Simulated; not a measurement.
# Eu2Pt4, r2SCAN: a self-consistent calculation at fixed positions

Program: an electronic-structure code (development build), plane waves with its own PAW datasets. The cell matches entry 1524316 of the Crystallography Open Database, at 0.987 times its volume per atom.

## Input

Lengths are in Å, energies in eV and positions fractional. Keys for the starting density, mixing and convergence are left out.

```yaml
crystal:
  lattice:
    - [0.0, 3.84842055, 3.84842055]
    - [3.84842055, 0.0, 3.84842055]
    - [3.84842055, 3.84842055, 0.0]
  atoms:
    - { symbol: Eu, position: [0.0, 0.0, 0.0] }
    - { symbol: Eu, position: [0.25, 0.25, 0.25] }
    - { symbol: Pt, position: [0.625, 0.625, 0.625] }
    - { symbol: Pt, position: [0.125, 0.625, 0.625] }
    - { symbol: Pt, position: [0.625, 0.625, 0.125] }
    - { symbol: Pt, position: [0.625, 0.125, 0.625] }
kpoints:
  mp_grid: { grid: [4, 4, 4], shift: [0.0, 0.0, 0.0] }
magnetization:
  spin_polarized: false
scf:
  occupations: { method: fermi_dirac }
  lower_state_search: standard
hamiltonian:
  pseudopotentials: { kind: paw }
  xc: r2scan
basis:
  ecutwfc: 500
```

## Result

- Free energy: -67699.6899 eV per cell, -11283.2817 eV per atom (its zero depends on the PAW datasets)
- Energy extrapolated to zero smearing: -67699.5545 eV per cell
- Valence electrons: 106
- k-points at the start of the run: 36 (the crystal's symmetry wasn't imposed)
- Spin: not polarised

Electrons near each atom are the smooth valence density's integral over a sphere (radii in Å: Eu 1.40, Pt 1.40). The spheres may overlap, only waves up to 11 Å⁻¹ are summed, and the values aren't ionic charges.

| Atom | Electrons |
|---|---|
| Eu 1 | 14.78 |
| Eu 2 | 14.78 |
| Pt 3 | 17.14 |
| Pt 4 | 17.14 |
| Pt 5 | 17.14 |
| Pt 6 | 17.14 |

Long-wave Fourier components of the smooth valence density, as its integral over the cell times exp(-iG·r), in electrons:

| h k l | d, Å | Re | Im |
|---|---|---|---|
| 0 0 1 | 4.444 | -7.46 | 7.45 |
| 0 1 0 | 4.444 | -7.45 | 7.46 |
| 1 0 0 | 4.444 | -7.46 | 7.46 |
| 1 1 1 | 4.444 | -7.46 | -7.46 |
| 0 1 -1 | 2.721 | 17.3 | 0.00 |
| 1 0 -1 | 2.721 | 17.3 | 0.00 |
| 1 1 2 | 2.721 | 17.3 | 0.00 |
| 1 -1 0 | 2.721 | 17.3 | 0.00 |
| 1 2 1 | 2.721 | 17.3 | 0.00 |
| 2 1 1 | 2.721 | 17.3 | 0.00 |
| 0 1 2 | 2.321 | 18.8 | 18.8 |
| 0 2 1 | 2.321 | 18.8 | 18.8 |
| 1 0 2 | 2.321 | 18.8 | 18.8 |
| 1 1 -1 | 2.321 | 18.8 | -18.8 |

This state isn't known to be the ground state.
